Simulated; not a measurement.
# Nd2Ni2SiC, r2SCAN +U: a self-consistent calculation at fixed positions

Program: an electronic-structure code (development build), plane waves with its own PAW datasets. The cell is disordered. It was generated, and needn't be a real material.

## Input

Lengths are in Å, energies in eV and positions fractional. Keys for the starting density, mixing and convergence are left out.

```yaml
crystal:
  lattice:
    - [5.651012, -0.183281, -1.178363]
    - [0.542401, 3.479534, -0.037552]
    - [0.136892, 0.836408, 5.704]
  atoms:
    - { symbol: Nd, position: [0.467431, 0.244019, 0.193905] }
    - { symbol: Nd, position: [0.568028, 0.636966, 0.686766] }
    - { symbol: Ni, position: [0.879662, 0.036098, 0.005096] }
    - { symbol: Ni, position: [0.16938, 0.133959, 0.76373] }
    - { symbol: Si, position: [0.153864, 0.766629, 0.343178] }
    - { symbol: C, position: [0.817894, 0.653046, 0.34998] }
kpoints:
  mp_grid: { grid: [3, 5, 3], shift: [0.5, 0.0, 0.0] }
magnetization:
  spin_polarized: false
scf:
  occupations: { method: methfessel_paxton, width: 0.2148 }
hamiltonian:
  pseudopotentials: { kind: paw }
  xc: r2scan
  hubbard:
    projectors: all-electron-ortho-atomic
    sites:
      - { species: Nd, l: f, u_eff: 2.2 }
      - { species: Ni, l: d, u_eff: 5.07 }
basis:
  ecutwfc: 500
```

## Result

- Free energy: -27256.1042 eV per cell, -4542.6840 eV per atom (its zero depends on the PAW datasets)
- Energy extrapolated to zero smearing: -27256.1004 eV per cell
- Valence electrons: 72
- k-points at the start of the run: 23
- Spin: not polarised

Electrons near each atom are the smooth valence density's integral over a sphere (radii in Å: Nd 1.40, Ni 1.38, Si 1.40, C 1.06). The spheres may overlap, only waves up to 11 Å⁻¹ are summed, and the values aren't ionic charges.

| Atom | Electrons |
|---|---|
| Nd 1 | 11.67 |
| Nd 2 | 11.67 |
| Ni 3 | 17.70 |
| Ni 4 | 17.42 |
| Si 5 | 3.48 |
| C 6 | 3.47 |

Eigenvalues of the Hubbard occupation matrices (for one spin):

- Nd 1 4f: 0.01 0.01 0.01 0.02 0.03 0.60 0.96
- Nd 2 4f: 0.01 0.01 0.01 0.02 0.02 0.62 0.96
- Ni 3 3d: 0.82 0.90 0.93 0.94 0.95
- Ni 4 3d: 0.86 0.89 0.91 0.93 0.95

Long-wave Fourier components of the smooth valence density, as its integral over the cell times exp(-iG·r), in electrons:

| h k l | d, Å | Re | Im |
|---|---|---|---|
| 1 0 0 | 5.613 | 2.53 | 0.01 |
| 0 0 1 | 5.594 | 13.9 | 10.6 |
| 1 0 -1 | 4.439 | 1.33 | 0.82 |
| 1 0 1 | 3.612 | 20.1 | 12.2 |
| 0 1 0 | 3.449 | 17.9 | -12.3 |
| 0 1 1 | 3.176 | 18.8 | -4.91 |
| 1 1 0 | 3.158 | 6.40 | -6.03 |
| 2 0 0 | 2.807 | 1.24 | 0.86 |
| 0 0 2 | 2.797 | -9.45 | -3.72 |
| 1 1 1 | 2.792 | 33.9 | 9.08 |
| 1 -1 0 | 2.759 | 26.8 | 2.40 |
| 0 1 -1 | 2.743 | 13.6 | -14.5 |
| 2 0 -1 | 2.742 | -16.9 | 20.9 |
| 1 -1 -1 | 2.737 | 12.4 | -7.06 |

This state isn't known to be the ground state.
